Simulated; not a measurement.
# Sm2Te2, r2SCAN +U: a self-consistent calculation at fixed positions

Program: an electronic-structure code (development build), plane waves with its own PAW datasets. The cell is a known structure type with other elements put in, at an estimated volume. It was generated, and needn't be a real material.

## Input

Lengths are in Å, energies in eV and positions fractional. Keys for the starting density, mixing and convergence are left out.

```yaml
crystal:
  lattice:
    - [3.31565736, 3.31565736, 0.0]
    - [-3.31565736, 3.31565736, 0.0]
    - [0.0, 0.0, 6.63131472]
  atoms:
    - { symbol: Sm, position: [0.0, 0.0, 0.0], spin: -2.95 }
    - { symbol: Sm, position: [0.5, 0.5, 0.5], spin: -2.95 }
    - { symbol: Te, position: [0.0, 0.0, 0.5], spin: 0.6 }
    - { symbol: Te, position: [0.5, 0.5, 0.0], spin: 0.6 }
kpoints:
  mp_grid: { grid: [4, 4, 3], shift: [0.0, 0.0, 0.0] }
magnetization:
  spin_polarized: true
scf:
  occupations: { method: fermi_dirac }
  lower_state_search: "off"
hamiltonian:
  pseudopotentials: { kind: paw }
  xc: r2scan
  hubbard:
    projectors: all-electron-ortho-atomic
    sites: [{ species: Sm, l: f, u_eff: 2.33 }]
basis:
  ecutwfc: 500
```

## Result

- Free energy: -30513.5683 eV per cell, -7628.3921 eV per atom (its zero depends on the PAW datasets)
- Valence electrons: 64
- Spin: collinear
- Total spin moment of the cell: about -12.0 μB

Electrons near each atom are the smooth valence density's integral over a sphere (radii in Å: Sm 1.40, Te 1.40). The spheres may overlap, only waves up to 11 Å⁻¹ are summed, and the values aren't ionic charges. The spin moments are the program's own, from other spheres that don't overlap.

| Atom | Electrons | Spin moment, μB |
|---|---|---|
| Sm 1 | 13.74 | -5.90 |
| Sm 2 | 13.74 | -5.90 |
| Te 3 | 14.24 | 0.07 |
| Te 4 | 14.24 | 0.07 |

Long-wave Fourier components of the smooth valence density, as its integral over the cell times exp(-iG·r), in electrons:

| h k l | d, Å | Re | Im |
|---|---|---|---|
| 0 1 1 | 3.829 | -1.43 | 0.00 |
| 0 1 -1 | 3.829 | -1.43 | 0.00 |
| 1 0 1 | 3.829 | -1.43 | 0.00 |
| 1 0 -1 | 3.829 | -1.43 | 0.00 |
| 0 0 2 | 3.316 | 39.8 | 0.00 |
| 1 1 0 | 3.316 | 39.8 | 0.00 |
| 1 -1 0 | 3.316 | 39.8 | 0.00 |
| 0 2 0 | 2.345 | 28.0 | 0.00 |
| 1 1 2 | 2.345 | 28.0 | 0.00 |
| 1 1 -2 | 2.345 | 28.0 | 0.00 |
| 1 -1 2 | 2.345 | 28.0 | 0.00 |
| 1 -1 -2 | 2.345 | 28.0 | 0.00 |
| 2 0 0 | 2.345 | 28.0 | 0.00 |
| 0 1 3 | 1.999 | -1.14 | 0.00 |

This state isn't known to be the ground state. An open f shell has many self-consistent states, and a run often ends in a higher one.
